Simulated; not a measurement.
# YKS2, HSE06: a self-consistent calculation at fixed positions

Program: an electronic-structure code (development build), plane waves with its own PAW datasets. The cell is strained, with displaced atoms. It was generated, and needn't be a real material.

## Input

Lengths are in Å, energies in eV and positions fractional. Keys for the starting density, mixing and convergence are left out.

```yaml
crystal:
  lattice:
    - [4.072699, 0.071431, -0.035848]
    - [-1.974488, 3.442484, 0.047552]
    - [-0.106264, -2.256741, 7.271271]
  atoms:
    - { symbol: "Y", position: [0.49113, 0.964248, 0.495083] }
    - { symbol: K, position: [0.032624, 0.005548, 0.021122] }
    - { symbol: S, position: [0.210048, 0.504012, 0.69646] }
    - { symbol: S, position: [0.740993, 0.515095, 0.297455] }
kpoints:
  mp_grid: { grid: [3, 3, 2], shift: [0, 0, 0] }
magnetization:
  spin_polarized: false
scf:
  occupations: { method: methfessel_paxton, width: 0.161 }
hamiltonian:
  pseudopotentials: { kind: paw }
  xc: hse06
basis:
  ecutwfc: 420
```

## Result

The hybrid ran on the mesh above. Its free energy and density were then corrected to a 5×5×3 mesh, by adding the change that a PBE run showed between the two meshes.

- Free energy: -7202.8602 eV per cell, -1800.7151 eV per atom (its zero depends on the PAW datasets)
- Valence electrons: 32
- k-points at the start of the run: 10
- Spin: not polarised

Electrons near each atom are the smooth valence density's integral over a sphere (radii in Å: Y 1.40, K 1.40, S 1.32). The spheres may overlap, only waves up to 11 Å⁻¹ are summed, and the values aren't ionic charges.

| Atom | Electrons |
|---|---|
| Y 1 | 8.82 |
| K 2 | 7.86 |
| S 3 | 5.43 |
| S 4 | 5.46 |

Long-wave Fourier components of the smooth valence density, as the integral over the cell of the density times exp(-iG·r), in electrons:

| h k l | d, Å | Re | Im |
|---|---|---|---|
| 0 0 1 | 7.289 | -4.86 | -1.37 |
| 0 0 2 | 3.645 | 6.18 | -1.38 |
| 1 0 0 | 3.518 | 0.20 | -1.40 |
| 1 -1 0 | 3.430 | -0.69 | -0.04 |
| 0 1 -1 | 3.424 | 1.68 | -0.76 |
| 1 0 -1 | 3.399 | 5.12 | -1.13 |
| 0 1 0 | 3.330 | 4.78 | 1.51 |
| 1 -1 1 | 3.276 | 5.25 | -3.79 |
| 1 0 1 | 2.979 | 14.8 | -0.35 |
| 1 -1 -1 | 2.956 | 15.1 | -0.20 |
| 0 1 -2 | 2.910 | 13.9 | 1.50 |
| 1 0 -2 | 2.774 | 2.32 | 0.58 |
| 0 1 1 | 2.745 | 1.60 | -2.05 |
| 1 -1 2 | 2.682 | 2.23 | -0.68 |

This state isn't known to be the ground state.
